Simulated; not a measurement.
# TeW, a composed functional: a self-consistent calculation at fixed positions

Program: an electronic-structure code (development build), plane waves with its own PAW datasets. The cell is a known structure type with other elements put in, then strained and with its atoms displaced. It was generated, and needn't be a real material.

## Input

Lengths are in Å, energies in eV and positions fractional. Keys for the starting density, mixing and convergence are left out.

```yaml
crystal:
  lattice:
    - [-0.012282, 2.941886, 2.911421]
    - [2.934104, -0.036496, 2.935635]
    - [2.926719, 2.958714, -0.029111]
  atoms:
    - { symbol: Te, position: [0.479498, 0.526236, 0.465849] }
    - { symbol: W, position: [0.976378, 0.982984, 0.003744] }
kpoints:
  mp_grid: { grid: [3, 3, 3], shift: [0, 0, 0] }
magnetization:
  spin_polarized: false
scf:
  occupations: { method: fermi_dirac, width: 0.0665 }
hamiltonian:
  pseudopotentials: { kind: paw }
  xc: { preset: r2scan0, exx: 0.289 }
basis:
  ecutwfc: 500
```

## Result

The hybrid ran on the mesh above. Its free energy and density were then corrected to a 5×5×5 mesh, by adding the change that an r2SCAN run showed between the two meshes.

- Free energy: -17382.9466 eV per cell, -8691.4733 eV per atom (its zero depends on the PAW datasets)
- Valence electrons: 30
- k-points at the start of the run: 14
- Spin: not polarised

Electrons near each atom are the smooth valence density's integral over a sphere (radii in Å: Te 1.40, W 1.40). The spheres may overlap, only waves up to 11 Å⁻¹ are summed, and the values aren't ionic charges.

| Atom | Electrons |
|---|---|
| Te 1 | 14.14 |
| W 2 | 12.05 |

Long-wave Fourier components of the smooth valence density, as its integral over the cell times exp(-iG·r), in electrons:

| h k l | d, Å | Re | Im |
|---|---|---|---|
| 0 1 0 | 3.430 | -1.99 | 2.68 |
| 0 0 1 | 3.418 | -1.83 | -2.47 |
| 1 0 0 | 3.393 | -2.08 | -0.10 |
| 1 1 1 | 3.374 | -2.12 | 0.08 |
| 1 0 1 | 2.968 | 15.8 | 3.97 |
| 1 1 0 | 2.938 | 15.9 | 1.48 |
| 0 1 1 | 2.937 | 16.2 | 1.05 |
| 0 1 -1 | 2.107 | 10.2 | -1.78 |
| 1 -1 0 | 2.095 | 10.3 | 2.00 |
| 1 1 2 | 2.081 | 10.0 | 3.29 |
| 1 0 -1 | 2.079 | 10.4 | 0.20 |
| 1 2 1 | 2.075 | 10.2 | 1.50 |
| 2 1 1 | 2.069 | 9.85 | 3.45 |
| 1 -1 1 | 1.798 | -1.38 | -2.43 |

A later search on this cell and these settings reached a state 59 meV per atom lower, so the state above isn't the ground state.
